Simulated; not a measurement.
# BGe2Ni6, r2SCAN: a self-consistent calculation at fixed positions

Program: an electronic-structure code (development build), plane waves with its own PAW datasets. The cell is a known structure type with other elements put in, at an estimated volume. It was generated, and needn't be a real material.

## Input

Lengths are in Å, energies in eV and positions fractional. Keys for the starting density, mixing and convergence are left out.

```yaml
crystal:
  lattice:
    - [6.225788, 0.0, 0.0]
    - [-3.112894, 5.391695, 0.0]
    - [0.0, 0.0, 2.952278]
  atoms:
    - { symbol: B, position: [0.0, 0.0, 0.5] }
    - { symbol: Ge, position: [0.3333, 0.6667, 0.0] }
    - { symbol: Ge, position: [0.6667, 0.3333, 0.0] }
    - { symbol: Ni, position: [0.608, 0.0, 0.5] }
    - { symbol: Ni, position: [0.392, 0.392, 0.5] }
    - { symbol: Ni, position: [0.0, 0.608, 0.5] }
    - { symbol: Ni, position: [0.247, 0.0, 0.0] }
    - { symbol: Ni, position: [0.753, 0.753, 0.0] }
    - { symbol: Ni, position: [0.0, 0.247, 0.0] }
kpoints:
  mp_grid: { grid: [4, 4, 6], shift: [0.0, 0.0, 0.0] }
magnetization:
  spin_polarized: false
scf:
  occupations: { method: cold, width: 0.0459 }
  lower_state_search: "off"
hamiltonian:
  pseudopotentials: { kind: paw }
  xc: r2scan
basis:
  ecutwfc: 500
```

## Result

- Free energy: -43836.3788 eV per cell, -4870.7088 eV per atom (its zero depends on the PAW datasets)
- Energy extrapolated to zero smearing: -43836.3787 eV per cell
- Valence electrons: 139
- k-points at the start of the run: 28
- Spin: not polarised

Electrons near each atom are the smooth valence density's integral over a sphere (radii in Å: B 1.15, Ge 1.40, Ni 1.38). The spheres may overlap, only waves up to 11 Å⁻¹ are summed, and the values aren't ionic charges.

| Atom | Electrons |
|---|---|
| B 1 | 2.82 |
| Ge 2 | 13.49 |
| Ge 3 | 13.49 |
| Ni 4 | 17.96 |
| Ni 5 | 17.96 |
| Ni 6 | 17.96 |
| Ni 7 | 18.04 |
| Ni 8 | 18.04 |
| Ni 9 | 18.04 |

Long-wave Fourier components of the smooth valence density, as its integral over the cell times exp(-iG·r), in electrons:

| h k l | d, Å | Re | Im |
|---|---|---|---|
| 0 1 0 | 5.392 | -1.99 | 0.00 |
| 1 0 0 | 5.392 | -1.99 | 0.00 |
| 1 -1 0 | 5.392 | -2.00 | 0.00 |
| 1 1 0 | 3.113 | -10.9 | 3.75 |
| 1 -2 0 | 3.113 | -10.9 | 3.75 |
| 2 -1 0 | 3.113 | -10.9 | -3.75 |
| 0 0 1 | 2.952 | 17.8 | 0.00 |
| 0 2 0 | 2.696 | -2.45 | 0.00 |
| 2 0 0 | 2.696 | -2.45 | 0.00 |
| 2 -2 0 | 2.696 | -2.43 | 0.00 |
| 0 1 1 | 2.590 | 10.3 | 0.00 |
| 0 1 -1 | 2.590 | 10.3 | 0.00 |
| 1 0 1 | 2.590 | 10.3 | 0.00 |
| 1 0 -1 | 2.590 | 10.3 | 0.00 |

This state isn't known to be the ground state.
